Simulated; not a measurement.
# S6H2Cl2Bi4, a composed functional: a self-consistent calculation at fixed positions

Program: an electronic-structure code (development build), plane waves with its own PAW datasets. The cell is a known structure type with other elements put in, then strained and with its atoms displaced. It was generated, and needn't be a real material.

## Input

Lengths are in Å, energies in eV and positions fractional. Keys for the starting density, mixing and convergence are left out.

```yaml
crystal:
  lattice:
    - [7.339032, 0.010523, -0.035498]
    - [0.005419, 3.801225, 0.022144]
    - [-2.381881, 0.055039, 9.859156]
  atoms:
    - { symbol: S, position: [0.012885, 0.218497, 0.138501] }
    - { symbol: S, position: [0.982746, 0.724412, 0.884866] }
    - { symbol: H, position: [0.990461, 0.244107, 0.383205] }
    - { symbol: H, position: [0.953925, 0.870367, 0.605302] }
    - { symbol: S, position: [0.698754, 0.196714, 0.56907] }
    - { symbol: S, position: [0.295224, 0.785887, 0.422212] }
    - { symbol: S, position: [0.216712, 0.308241, 0.654887] }
    - { symbol: S, position: [0.798748, 0.813375, 0.297697] }
    - { symbol: Cl, position: [0.645272, 0.324703, 0.930668] }
    - { symbol: Cl, position: [0.350796, 0.767358, 0.08753] }
    - { symbol: Bi, position: [0.572191, 0.256658, 0.382064] }
    - { symbol: Bi, position: [0.476706, 0.756637, 0.673746] }
    - { symbol: Bi, position: [0.179883, 0.291118, 0.928484] }
    - { symbol: Bi, position: [0.769952, 0.760556, 0.078292] }
kpoints:
  mp_grid: { grid: [3, 5, 2], shift: [0.0, 0.0, 0.0] }
magnetization:
  spin_polarized: false
scf:
  occupations: { method: fermi_dirac, width: 0.0335 }
  lower_state_search: "off"
hamiltonian:
  pseudopotentials: { kind: paw }
  xc: { exchange: slater, correlation: lyp }
basis:
  ecutwfc: 420
```

## Result

- Free energy: -55086.4580 eV per cell, -3934.7470 eV per atom (its zero depends on the PAW datasets)
- Energy extrapolated to zero smearing: -55086.4495 eV per cell
- Valence electrons: 112
- k-points at the start of the run: 16
- Spin: not polarised

Electrons near each atom are the smooth valence density's integral over a sphere (radii in Å: S 1.32, H 0.66, Cl 1.28, Bi 1.40). The spheres may overlap, only waves up to 11 Å⁻¹ are summed, and the values aren't ionic charges.

| Atom | Electrons |
|---|---|
| S 1 | 5.33 |
| S 2 | 5.65 |
| H 3 | 0.37 |
| H 4 | 0.38 |
| S 5 | 6.05 |
| S 6 | 5.14 |
| S 7 | 5.17 |
| S 8 | 5.48 |
| Cl 9 | 6.40 |
| Cl 10 | 6.26 |
| Bi 11 | 13.43 |
| Bi 12 | 12.81 |
| Bi 13 | 13.14 |
| Bi 14 | 13.28 |

Long-wave Fourier components of the smooth valence density, as its integral over the cell times exp(-iG·r), in electrons:

| h k l | d, Å | Re | Im |
|---|---|---|---|
| 0 0 1 | 9.847 | 11.2 | 0.11 |
| 1 0 0 | 7.125 | -13.2 | 4.96 |
| 1 0 -1 | 6.568 | 6.20 | 1.55 |
| 1 0 1 | 5.210 | 33.6 | -3.40 |
| 0 0 2 | 4.923 | 13.9 | -0.43 |
| 1 0 -2 | 4.598 | -0.78 | -1.29 |
| 0 1 0 | 3.801 | -0.72 | 0.67 |
| 1 0 2 | 3.661 | 5.74 | 2.18 |
| 2 0 -1 | 3.641 | -16.9 | -5.91 |
| 2 0 0 | 3.563 | -6.09 | -8.40 |
| 0 1 1 | 3.560 | -3.94 | -0.34 |
| 0 1 -1 | 3.532 | -5.01 | 8.58 |
| 1 1 0 | 3.361 | -5.71 | -0.07 |
| 1 -1 0 | 3.346 | 5.81 | 6.28 |

This state isn't known to be the ground state.
